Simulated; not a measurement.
# Br6Rh2, PBE: a self-consistent calculation at fixed positions

Program: an electronic-structure code (development build), plane waves with its own PAW datasets. The cell is a known structure type with other elements put in, then strained and with its atoms displaced. It was generated, and needn't be a real material.

## Input

Lengths are in Å, energies in eV and positions fractional. Keys for the starting density, mixing and convergence are left out.

```yaml
crystal:
  lattice:
    - [3.006281, -2.150854, -5.437568]
    - [-0.004001, 3.700996, -5.441507]
    - [4.186004, 2.147477, 5.440563]
  atoms:
    - { symbol: Br, position: [0.936125, 0.561425, 0.765297] }
    - { symbol: Br, position: [0.246494, 0.920646, 0.748019] }
    - { symbol: Br, position: [0.57555, 0.258359, 0.7682] }
    - { symbol: Br, position: [0.082774, 0.412502, 0.244919] }
    - { symbol: Br, position: [0.744324, 0.077572, 0.262805] }
    - { symbol: Br, position: [0.439522, 0.744743, 0.253623] }
    - { symbol: Rh, position: [0.999521, 0.012176, 0.991919] }
    - { symbol: Rh, position: [0.501922, 0.496073, 0.497676] }
kpoints:
  mp_grid: { grid: [4, 4, 3], shift: [0.0, 0.5, 0.0] }
magnetization:
  spin_polarized: false
scf:
  occupations: { method: fermi_dirac }
  lower_state_search: "off"
hamiltonian:
  pseudopotentials: { kind: paw }
  xc: pbe
basis:
  ecutwfc: 420
```

## Result

- Free energy: -29505.9661 eV per cell, -3688.2458 eV per atom (its zero depends on the PAW datasets)
- Energy extrapolated to zero smearing: -29505.8708 eV per cell
- Valence electrons: 76
- k-points at the start of the run: 24
- Spin: not polarised

Electrons near each atom are the smooth valence density's integral over a sphere (radii in Å: Br 1.40, Rh 1.40). The spheres may overlap, only waves up to 11 Å⁻¹ are summed, and the values aren't ionic charges.

| Atom | Electrons |
|---|---|
| Br 1 | 5.92 |
| Br 2 | 5.95 |
| Br 3 | 5.94 |
| Br 4 | 5.96 |
| Br 5 | 5.93 |
| Br 6 | 5.92 |
| Rh 7 | 15.79 |
| Rh 8 | 15.78 |

Long-wave Fourier components of the smooth valence density, as the integral over the cell of the density times exp(-iG·r), in electrons:

| h k l | d, Å | Re | Im |
|---|---|---|---|
| 0 0 1 | 6.107 | 0.68 | 0.49 |
| 0 1 0 | 5.442 | -0.58 | -2.18 |
| 1 1 -1 | 5.440 | -0.62 | -2.32 |
| 1 0 0 | 5.440 | -0.23 | 0.13 |
| 0 1 -1 | 4.842 | 25.9 | -1.59 |
| 1 0 -1 | 4.836 | 26.4 | -1.74 |
| 1 1 0 | 4.836 | 26.8 | -1.19 |
| 1 1 -2 | 3.570 | 25.3 | -2.19 |
| 1 0 1 | 3.570 | 24.9 | 1.32 |
| 0 1 1 | 3.569 | 23.6 | -0.46 |
| 1 2 -1 | 3.290 | 13.1 | -2.67 |
| 1 -1 0 | 3.290 | 13.2 | 1.06 |
| 2 1 -1 | 3.288 | 12.4 | -1.64 |
| 0 1 -2 | 3.083 | -0.37 | -1.55 |

This state isn't known to be the ground state.
